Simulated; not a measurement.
# O4Ag2Ga2, PBE: a self-consistent calculation at fixed positions

Program: an electronic-structure code (development build), plane waves with its own PAW datasets. The cell matches entry 1509345 of the Crystallography Open Database, at 1.018 times its volume per atom.

## Input

Lengths are in Å, energies in eV and positions fractional. Keys for the starting density, mixing and convergence are left out.

```yaml
crystal:
  lattice:
    - [3.048432, 0.0, 0.0]
    - [-1.524216, 2.640023, 0.0]
    - [0.0, 0.0, 12.44198]
  atoms:
    - { symbol: O, position: [0.3333, 0.6667, 0.0804] }
    - { symbol: O, position: [0.6666, 0.3333, 0.5804] }
    - { symbol: O, position: [0.3333, 0.6667, 0.4196] }
    - { symbol: O, position: [0.6667, 0.3334, 0.9196] }
    - { symbol: Ag, position: [0.3333, 0.6667, 0.25] }
    - { symbol: Ag, position: [0.6666, 0.3333, 0.75] }
    - { symbol: Ga, position: [0.0, 0.0, 0.0] }
    - { symbol: Ga, position: [0.0, 0.0, 0.5] }
kpoints:
  mp_grid: { grid: [7, 7, 2], shift: [0.0, 0.0, 0.5] }
magnetization:
  spin_polarized: false
scf:
  occupations: { method: cold, width: 0.0608 }
  lower_state_search: "off"
hamiltonian:
  pseudopotentials: { kind: paw }
  xc: pbe
basis:
  ecutwfc: 420
```

## Result

- Free energy: -25016.7601 eV per cell, -3127.0950 eV per atom (its zero depends on the PAW datasets)
- Energy extrapolated to zero smearing: -25016.7601 eV per cell
- Valence electrons: 88
- k-points at the start of the run: 49
- Spin: not polarised

Electrons near each atom are the smooth valence density's integral over a sphere (radii in Å: O 0.95, Ag 1.40, Ga 1.40). The spheres may overlap, only waves up to 11 Å⁻¹ are summed, and the values aren't ionic charges.

| Atom | Electrons |
|---|---|
| O 1 | 5.71 |
| O 2 | 5.71 |
| O 3 | 5.71 |
| O 4 | 5.71 |
| Ag 5 | 18.07 |
| Ag 6 | 18.07 |
| Ga 7 | 12.67 |
| Ga 8 | 12.67 |

Long-wave Fourier components of the smooth valence density, as the integral over the cell of the density times exp(-iG·r), in electrons:

| h k l | d, Å | Re | Im |
|---|---|---|---|
| 0 0 2 | 6.221 | 1.10 | 0.00 |
| 0 0 4 | 3.111 | 36.4 | 0.00 |
| 0 1 0 | 2.640 | -2.76 | 0.00 |
| 1 0 0 | 2.640 | -2.77 | 0.00 |
| 1 -1 0 | 2.640 | -2.77 | -0.01 |
| 0 1 1 | 2.583 | 26.0 | 0.00 |
| 0 1 -1 | 2.583 | -26.0 | 0.00 |
| 1 0 1 | 2.583 | -26.0 | -0.01 |
| 1 0 -1 | 2.583 | 26.0 | 0.01 |
| 1 -1 1 | 2.583 | 26.0 | 0.01 |
| 1 -1 -1 | 2.583 | -26.0 | -0.01 |
| 0 1 2 | 2.430 | 22.5 | 0.00 |
| 0 1 -2 | 2.430 | 22.5 | 0.00 |
| 1 0 2 | 2.430 | 22.5 | 0.00 |

This state isn't known to be the ground state.
